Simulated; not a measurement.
# O6Pb2TeMg, PBE: a self-consistent calculation at fixed positions

Program: an electronic-structure code (development build), plane waves with its own PAW datasets. The cell matches entry 1008898 of the Crystallography Open Database, at 1.043 times its volume per atom.

## Input

Lengths are in Å, energies in eV and positions fractional. Keys for the starting density, mixing and convergence are left out.

```yaml
crystal:
  lattice:
    - [0.0, 4.055883, 4.055883]
    - [4.055883, 0.0, 4.055883]
    - [4.055883, 4.055883, 0.0]
  atoms:
    - { symbol: O, position: [0.7392, 0.2608, 0.2608] }
    - { symbol: O, position: [0.2608, 0.7392, 0.2608] }
    - { symbol: O, position: [0.2608, 0.7392, 0.7392] }
    - { symbol: O, position: [0.7392, 0.2608, 0.7392] }
    - { symbol: O, position: [0.2608, 0.2608, 0.7392] }
    - { symbol: O, position: [0.7392, 0.7392, 0.2608] }
    - { symbol: Pb, position: [0.25, 0.25, 0.25] }
    - { symbol: Pb, position: [0.75, 0.75, 0.75] }
    - { symbol: Te, position: [0.5, 0.5, 0.5] }
    - { symbol: Mg, position: [0.0, 0.0, 0.0] }
kpoints:
  mp_grid: { grid: [4, 4, 4], shift: [0.0, 0.0, 0.0] }
magnetization:
  spin_polarized: false
scf:
  occupations: { method: fermi_dirac }
  lower_state_search: "off"
hamiltonian:
  pseudopotentials: { kind: paw }
  xc: pbe
basis:
  ecutwfc: 420
```

## Result

- Free energy: -36120.4714 eV per cell, -3612.0471 eV per atom (its zero depends on the PAW datasets)
- Energy extrapolated to zero smearing: -36120.4714 eV per cell
- Valence electrons: 90
- k-points at the start of the run: 8
- Spin: not polarised

Electrons near each atom are the smooth valence density's integral over a sphere (radii in Å: O 0.95, Pb 1.40, Te 1.40, Mg 1.40). The spheres may overlap, only waves up to 11 Å⁻¹ are summed, and the values aren't ionic charges.

| Atom | Electrons |
|---|---|
| O 1 | 5.71 |
| O 2 | 5.71 |
| O 3 | 5.71 |
| O 4 | 5.71 |
| O 5 | 5.71 |
| O 6 | 5.71 |
| Pb 7 | 11.74 |
| Pb 8 | 11.74 |
| Te 9 | 15.25 |
| Mg 10 | 9.38 |

Long-wave Fourier components of the smooth valence density, as its integral over the cell times exp(-iG·r), in electrons:

| h k l | d, Å | Re | Im |
|---|---|---|---|
| 0 0 1 | 4.683 | -6.03 | 0.00 |
| 0 1 0 | 4.683 | -6.03 | 0.00 |
| 1 0 0 | 4.683 | -6.03 | 0.00 |
| 1 1 1 | 4.683 | -6.03 | 0.00 |
| 0 1 1 | 4.056 | 10.6 | 0.00 |
| 1 0 1 | 4.056 | 10.6 | 0.00 |
| 1 1 0 | 4.056 | 10.6 | 0.00 |
| 0 1 -1 | 2.868 | 21.2 | 0.00 |
| 1 0 -1 | 2.868 | 21.2 | 0.00 |
| 1 1 2 | 2.868 | 21.2 | 0.00 |
| 1 2 1 | 2.868 | 21.2 | 0.00 |
| 1 -1 0 | 2.868 | 21.2 | 0.00 |
| 2 1 1 | 2.868 | 21.2 | 0.00 |
| 0 1 2 | 2.446 | -0.65 | 0.00 |

This state isn't known to be the ground state.
